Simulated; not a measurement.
# Te4CdAl2, PBE with spin-orbit coupling: a self-consistent calculation at fixed positions

Program: an electronic-structure code (development build), plane waves with its own PAW datasets. The cell is a crystal's, with a point defect. It was generated, and needn't be a real material.

## Input

Lengths are in Å, energies in eV and positions fractional. Keys for the starting density, mixing and convergence are left out.

```yaml
crystal:
  lattice:
    - [0.00413, 5.904996, 0.086678]
    - [5.993898, 0.00413, 0.067967]
    - [2.929983, 2.866529, -6.020117]
  atoms:
    - { symbol: Te, position: [0.388093, 0.384418, 0.747726] }
    - { symbol: Te, position: [0.644143, 0.122185, 0.272724] }
    - { symbol: Te, position: [0.841711, 0.828409, 0.720841] }
    - { symbol: Cd, position: [0.139063, 0.572115, 0.279116] }
    - { symbol: Te, position: [0.989308, 0.009389, 0.005476] }
    - { symbol: Al, position: [0.731938, 0.247792, 0.505484] }
    - { symbol: Al, position: [0.519882, 0.489519, 0.004884] }
kpoints:
  mp_grid: { grid: [4, 4, 3], shift: [0.0, 0.5, 0.5] }
magnetization:
  noncollinear: true
  spin_orbit: true
scf:
  occupations: { method: methfessel_paxton, width: 0.0218 }
hamiltonian:
  pseudopotentials: { kind: paw_fr }
  xc: pbe
basis:
  ecutwfc: 420
```

## Result

- Free energy: -37260.5447 eV per cell, -5322.9350 eV per atom (its zero depends on the PAW datasets)
- Energy extrapolated to zero smearing: -37260.5447 eV per cell
- Valence electrons: 90
- k-points at the start of the run: 24
- Spin: spinor wavefunctions, with every site's spin moment under 0.01 μB

Electrons near each atom are the smooth valence density's integral over a sphere (radii in Å: Te 1.40, Cd 1.40, Al 1.40). The spheres may overlap, only waves up to 11 Å⁻¹ are summed, and the values aren't ionic charges.

| Atom | Electrons |
|---|---|
| Te 1 | 14.24 |
| Te 2 | 14.40 |
| Te 3 | 14.28 |
| Cd 4 | 18.78 |
| Te 5 | 14.22 |
| Al 6 | 2.43 |
| Al 7 | 2.33 |

Long-wave Fourier components of the smooth valence density, as the integral over the cell of the density times exp(-iG·r), in electrons:

| h k l | d, Å | Re | Im |
|---|---|---|---|
| 0 0 1 | 6.094 | 5.73 | -4.36 |
| 0 1 0 | 5.427 | 1.61 | -1.29 |
| 1 0 0 | 5.375 | 11.4 | 2.53 |
| 0 1 1 | 5.330 | 7.53 | 0.70 |
| 1 0 1 | 5.253 | 4.12 | -7.86 |
| 1 1 1 | 4.207 | 18.4 | -8.38 |
| 1 -1 0 | 4.204 | 8.97 | 8.10 |
| 1 1 0 | 3.523 | 6.16 | 45.0 |
| 1 -1 -1 | 3.468 | 5.43 | -43.8 |
| 1 -1 1 | 3.453 | 22.3 | 44.0 |
| 1 1 2 | 3.405 | 13.0 | -42.0 |
| 0 1 -1 | 3.399 | 13.2 | -3.83 |
| 1 0 -1 | 3.393 | 12.6 | 4.81 |
| 0 1 2 | 3.328 | 20.4 | -6.67 |

This state isn't known to be the ground state.
